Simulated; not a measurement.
# Cu2Sb8Hf4, a composed functional: a self-consistent calculation at fixed positions

Program: an electronic-structure code (development build), plane waves with its own PAW datasets. The cell is a known structure type with other elements put in, at an estimated volume. It was generated, and needn't be a real material.

## Input

Lengths are in Å, energies in eV and positions fractional. Keys for the starting density, mixing and convergence are left out.

```yaml
crystal:
  lattice:
    - [4.208664, 0.0, 0.0]
    - [2.104332, -18.445103, 0.0]
    - [0.0, 0.0, -4.198585]
  atoms:
    - { symbol: Cu, position: [0.75, 0.5, 0.75] }
    - { symbol: Cu, position: [0.25, 0.5, 0.25] }
    - { symbol: Sb, position: [0.475, 0.05, 0.75] }
    - { symbol: Sb, position: [0.525, 0.95, 0.25] }
    - { symbol: Sb, position: [0.204, 0.592, 0.75] }
    - { symbol: Sb, position: [0.796, 0.408, 0.25] }
    - { symbol: Sb, position: [0.885, 0.23, 0.75] }
    - { symbol: Sb, position: [0.115, 0.77, 0.25] }
    - { symbol: Sb, position: [0.615, 0.77, 0.75] }
    - { symbol: Sb, position: [0.385, 0.23, 0.25] }
    - { symbol: Hf, position: [0.325, 0.35, 0.75] }
    - { symbol: Hf, position: [0.675, 0.65, 0.25] }
    - { symbol: Hf, position: [0.05, 0.9, 0.75] }
    - { symbol: Hf, position: [0.95, 0.1, 0.25] }
kpoints:
  mp_grid: { grid: [4, 1, 4], shift: [0.5, 0.5, 0.0] }
magnetization:
  spin_polarized: false
scf:
  occupations: { method: fermi_dirac, width: 0.0123 }
  lower_state_search: "off"
hamiltonian:
  pseudopotentials: { kind: paw }
  xc: { exchange: { pbe: 0.82, b88: 0.18 }, correlation: pbe }
basis:
  ecutwfc: 420
```

## Result

- Free energy: -128070.8166 eV per cell, -9147.9155 eV per atom (its zero depends on the PAW datasets)
- Energy extrapolated to zero smearing: -128070.8143 eV per cell
- Valence electrons: 262
- k-points at the start of the run: 6
- Spin: not polarised

Electrons near each atom are the smooth valence density's integral over a sphere (radii in Å: Cu 1.40, Sb 1.40, Hf 1.40). The spheres may overlap, only waves up to 11 Å⁻¹ are summed, and the values aren't ionic charges.

| Atom | Electrons |
|---|---|
| Cu 1 | 18.44 |
| Cu 2 | 18.44 |
| Sb 3 | 13.25 |
| Sb 4 | 13.25 |
| Sb 5 | 13.23 |
| Sb 6 | 13.23 |
| Sb 7 | 13.22 |
| Sb 8 | 13.22 |
| Sb 9 | 13.22 |
| Sb 10 | 13.22 |
| Hf 11 | 23.75 |
| Hf 12 | 23.75 |
| Hf 13 | 23.76 |
| Hf 14 | 23.76 |

Long-wave Fourier components of the smooth valence density, as its integral over the cell times exp(-iG·r), in electrons:

| h k l | d, Å | Re | Im |
|---|---|---|---|
| 0 1 0 | 18.445 | -15.6 | 0.00 |
| 0 2 0 | 9.223 | 16.4 | 0.00 |
| 0 3 0 | 6.148 | -5.30 | 0.00 |
| 0 4 0 | 4.611 | -3.40 | 0.00 |
| 1 0 0 | 4.181 | 4.80 | 0.00 |
| 1 1 0 | 4.181 | 4.81 | 0.00 |
| 0 1 1 | 4.094 | 3.80 | 0.00 |
| 0 1 -1 | 4.094 | -3.80 | 0.00 |
| 1 2 0 | 3.982 | 27.8 | 0.00 |
| 1 -1 0 | 3.982 | 27.8 | 0.00 |
| 0 2 1 | 3.821 | -43.6 | 0.00 |
| 0 2 -1 | 3.821 | 43.6 | 0.00 |
| 0 5 0 | 3.689 | -26.5 | 0.00 |
| 1 3 0 | 3.656 | -21.5 | 0.00 |

This state isn't known to be the ground state.
